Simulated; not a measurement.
# HgYb, PBE: a self-consistent calculation at fixed positions

Program: an electronic-structure code (development build), plane waves with its own PAW datasets. The cell matches entry 1523868 of the Crystallography Open Database, at 0.982 times its volume per atom.

## Input

Lengths are in Å, energies in eV and positions fractional. Keys for the starting density, mixing and convergence are left out.

```yaml
crystal:
  lattice:
    - [3.708708, 0.0, 0.0]
    - [0.0, 3.708708, 0.0]
    - [0.0, 0.0, 3.708708]
  atoms:
    - { symbol: Hg, position: [0.0, 0.0, 0.0] }
    - { symbol: Yb, position: [0.5, 0.5, 0.5] }
kpoints:
  mp_grid: { grid: [5, 5, 5], shift: [0.5, 0.5, 0.5] }
magnetization:
  spin_polarized: false
scf:
  occupations: { method: fermi_dirac }
  lower_state_search: "off"
hamiltonian:
  pseudopotentials: { kind: paw }
  xc: pbe
basis:
  ecutwfc: 420
```

## Result

- Free energy: -27609.5826 eV per cell, -13804.7913 eV per atom (its zero depends on the PAW datasets)
- Energy extrapolated to zero smearing: -27609.5265 eV per cell
- Valence electrons: 44
- k-points at the start of the run: 10
- Spin: not polarised

Electrons near each atom are the smooth valence density's integral over a sphere (radii in Å: Hg 1.40, Yb 1.40). The spheres may overlap, only waves up to 11 Å⁻¹ are summed, and the values aren't ionic charges.

| Atom | Electrons |
|---|---|
| Hg 1 | 18.68 |
| Yb 2 | 22.03 |

Long-wave Fourier components of the smooth valence density, as its integral over the cell times exp(-iG·r), in electrons:

| h k l | d, Å | Re | Im |
|---|---|---|---|
| 0 0 1 | 3.709 | -3.76 | 0.00 |
| 0 1 0 | 3.709 | -3.76 | 0.00 |
| 1 0 0 | 3.709 | -3.76 | 0.00 |
| 0 1 1 | 2.623 | 26.1 | 0.00 |
| 0 1 -1 | 2.623 | 26.1 | 0.00 |
| 1 0 1 | 2.623 | 26.1 | 0.00 |
| 1 0 -1 | 2.623 | 26.1 | 0.00 |
| 1 1 0 | 2.623 | 26.1 | 0.00 |
| 1 -1 0 | 2.623 | 26.1 | 0.00 |
| 1 1 1 | 2.141 | -4.33 | 0.00 |
| 1 1 -1 | 2.141 | -4.33 | 0.00 |
| 1 -1 1 | 2.141 | -4.33 | 0.00 |
| 1 -1 -1 | 2.141 | -4.33 | 0.00 |
| 0 0 2 | 1.854 | 17.7 | 0.00 |

This state isn't known to be the ground state.
